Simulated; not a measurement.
# Co2AuSe4, PBE with spin-orbit coupling: a self-consistent calculation at fixed positions

Program: an electronic-structure code (development build), plane waves with its own PAW datasets. The cell is a known structure type with other elements put in, at an estimated volume. It was generated, and needn't be a real material.

## Input

Lengths are in Å, energies in eV and positions fractional. Keys for the starting density, mixing and convergence are left out.

```yaml
crystal:
  lattice:
    - [0.0, 5.487319, 0.0]
    - [5.487319, 0.0, 0.0]
    - [2.74366, 2.74366, -5.162387]
  atoms:
    - { symbol: Co, position: [0.75, 0.25, 0.5], spin: 3, spin_axis: [0.98928, -0.11535, -0.08953] }
    - { symbol: Au, position: [0.0, 0.0, 0.0] }
    - { symbol: Se, position: [0.403, 0.413, 0.724] }
    - { symbol: Se, position: [0.587, 0.127, 0.276] }
    - { symbol: Se, position: [0.873, 0.863, 0.724] }
    - { symbol: Se, position: [0.137, 0.597, 0.276] }
    - { symbol: Co, position: [0.5, 0.5, 0.0], spin: 3, spin_axis: [0.80629, -0.56618, 0.17131] }
kpoints:
  mp_grid: { grid: [4, 4, 4], shift: [0.0, 0.0, 0.0] }
magnetization:
  noncollinear: true
  spin_orbit: true
scf:
  occupations: { method: fermi_dirac }
hamiltonian:
  pseudopotentials: { kind: paw_fr }
  xc: pbe
basis:
  ecutwfc: 420
```

## Result

- Free energy: -45316.8543 eV per cell, -6473.8363 eV per atom (its zero depends on the PAW datasets)
- Energy extrapolated to zero smearing: -45316.7521 eV per cell
- Valence electrons: 117
- k-points at the start of the run: 64
- Spin: spinor wavefunctions
- Total spin moment of the cell: about (0.3, -0.1, 0.0) μB

Electrons near each atom are the smooth valence density's integral over a sphere (radii in Å: Co 1.39, Au 1.40, Se 1.40). The spheres may overlap, only waves up to 11 Å⁻¹ are summed, and the values aren't ionic charges. The spin moments are the program's own, under a smooth weight round each atom that overlaps its neighbours', so an atom can show some of a neighbour's spin and they needn't add up to the total.

| Atom | Electrons | Spin moment (x, y, z), μB |
|---|---|---|
| Co 1 | 16.86 | 1.24, -0.27, -0.04 |
| Au 2 | 17.88 | 0.02, 0.00, 0.00 |
| Se 3 | 15.09 | 0.01, 0.00, 0.00 |
| Se 4 | 15.09 | 0.01, 0.00, 0.00 |
| Se 5 | 15.09 | 0.01, 0.00, 0.00 |
| Se 6 | 15.09 | 0.01, 0.00, 0.00 |
| Co 7 | 16.88 | -1.02, 0.21, 0.03 |

Long-wave Fourier components of the smooth valence density, as its integral over the cell times exp(-iG·r), in electrons:

| h k l | d, Å | Re | Im |
|---|---|---|---|
| 0 0 1 | 5.162 | 6.94 | 0.00 |
| 0 1 1 | 4.846 | -3.77 | 13.6 |
| 1 0 1 | 4.846 | -3.77 | -13.6 |
| 0 1 0 | 4.846 | -3.77 | -13.6 |
| 1 0 0 | 4.846 | -3.77 | 13.6 |
| 1 -1 0 | 3.880 | 14.7 | 0.00 |
| 1 1 1 | 3.880 | 14.7 | 0.00 |
| 1 1 2 | 3.102 | 37.4 | -42.9 |
| 1 -1 1 | 3.102 | 37.4 | 42.9 |
| 1 -1 -1 | 3.102 | 37.4 | -42.9 |
| 1 1 0 | 3.102 | 37.4 | 42.9 |
| 0 1 2 | 2.916 | 3.58 | -13.0 |
| 1 0 2 | 2.916 | 3.58 | 13.0 |
| 0 1 -1 | 2.916 | 3.58 | 13.0 |

This state isn't known to be the ground state.
